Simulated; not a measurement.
# Cs2H5B6, a composed functional: a self-consistent calculation at fixed positions

Program: an electronic-structure code (development build), plane waves with its own PAW datasets. The cell is a crystal's, with a point defect. It was generated, and needn't be a real material.

## Input

Lengths are in Å, energies in eV and positions fractional. Keys for the starting density, mixing and convergence are left out.

```yaml
crystal:
  lattice:
    - [-0.055514, 4.68208, 4.70571]
    - [4.904805, -0.027547, 4.677743]
    - [5.063486, 4.812794, -0.186229]
  atoms:
    - { symbol: Cs, position: [0.220697, 0.25798, 0.265509] }
    - { symbol: Cs, position: [0.747948, 0.750861, 0.753671] }
    - { symbol: H, position: [0.770574, 0.226929, 0.264234] }
    - { symbol: H, position: [0.265896, 0.746278, 0.750018] }
    - { symbol: H, position: [0.755436, 0.253494, 0.730784] }
    - { symbol: H, position: [0.237077, 0.24596, 0.752684] }
    - { symbol: H, position: [0.749019, 0.741296, 0.26363] }
    - { symbol: B, position: [0.889805, 0.131673, 0.126875] }
    - { symbol: B, position: [0.116241, 0.858962, 0.159027] }
    - { symbol: B, position: [0.100274, 0.87135, 0.891348] }
    - { symbol: B, position: [0.877907, 0.109461, 0.890854] }
    - { symbol: B, position: [0.142809, 0.140177, 0.873427] }
    - { symbol: B, position: [0.88384, 0.864428, 0.135236] }
kpoints:
  mp_grid: { grid: [3, 3, 3], shift: [0.0, 0.5, 0.0] }
magnetization:
  spin_polarized: false
scf:
  occupations: { method: fermi_dirac, width: 0.0183 }
  lower_state_search: "off"
hamiltonian:
  pseudopotentials: { kind: paw }
  xc: { exchange: { rpbe: 0.67, pbe: 0.33 }, correlation: vwn5 }
basis:
  ecutwfc: 420
```

## Result

- Free energy: -12530.0670 eV per cell, -963.8513 eV per atom (its zero depends on the PAW datasets)
- Energy extrapolated to zero smearing: -12530.0607 eV per cell
- Valence electrons: 41
- k-points at the start of the run: 14
- Spin: not polarised

Electrons near each atom are the smooth valence density's integral over a sphere (radii in Å: Cs 1.40, H 0.66, B 1.15). The spheres may overlap, only waves up to 11 Å⁻¹ are summed, and the values aren't ionic charges.

| Atom | Electrons |
|---|---|
| Cs 1 | 6.71 |
| Cs 2 | 6.71 |
| H 3 | 0.82 |
| H 4 | 0.71 |
| H 5 | 0.70 |
| H 6 | 1.00 |
| H 7 | 0.78 |
| B 8 | 3.51 |
| B 9 | 3.12 |
| B 10 | 3.46 |
| B 11 | 3.57 |
| B 12 | 3.49 |
| B 13 | 3.76 |

Long-wave Fourier components of the smooth valence density, as its integral over the cell times exp(-iG·r), in electrons:

| h k l | d, Å | Re | Im |
|---|---|---|---|
| 0 0 1 | 5.782 | 9.61 | 0.10 |
| 1 0 0 | 5.574 | 12.0 | 0.87 |
| 0 1 0 | 5.542 | 9.71 | -0.58 |
| 1 1 1 | 5.492 | 9.28 | 0.25 |
| 0 1 1 | 5.008 | -1.23 | 0.54 |
| 1 1 0 | 4.780 | -1.72 | -0.40 |
| 1 0 1 | 4.758 | 0.35 | -1.38 |
| 1 0 -1 | 3.534 | 9.20 | 1.77 |
| 1 1 2 | 3.485 | 10.0 | -0.82 |
| 0 1 -1 | 3.428 | 9.61 | 0.48 |
| 1 -1 0 | 3.415 | 10.5 | 1.07 |
| 1 2 1 | 3.385 | 7.49 | 0.09 |
| 2 1 1 | 3.319 | 9.26 | 0.48 |
| 0 1 2 | 3.057 | 2.29 | 0.36 |

This state isn't known to be the ground state.
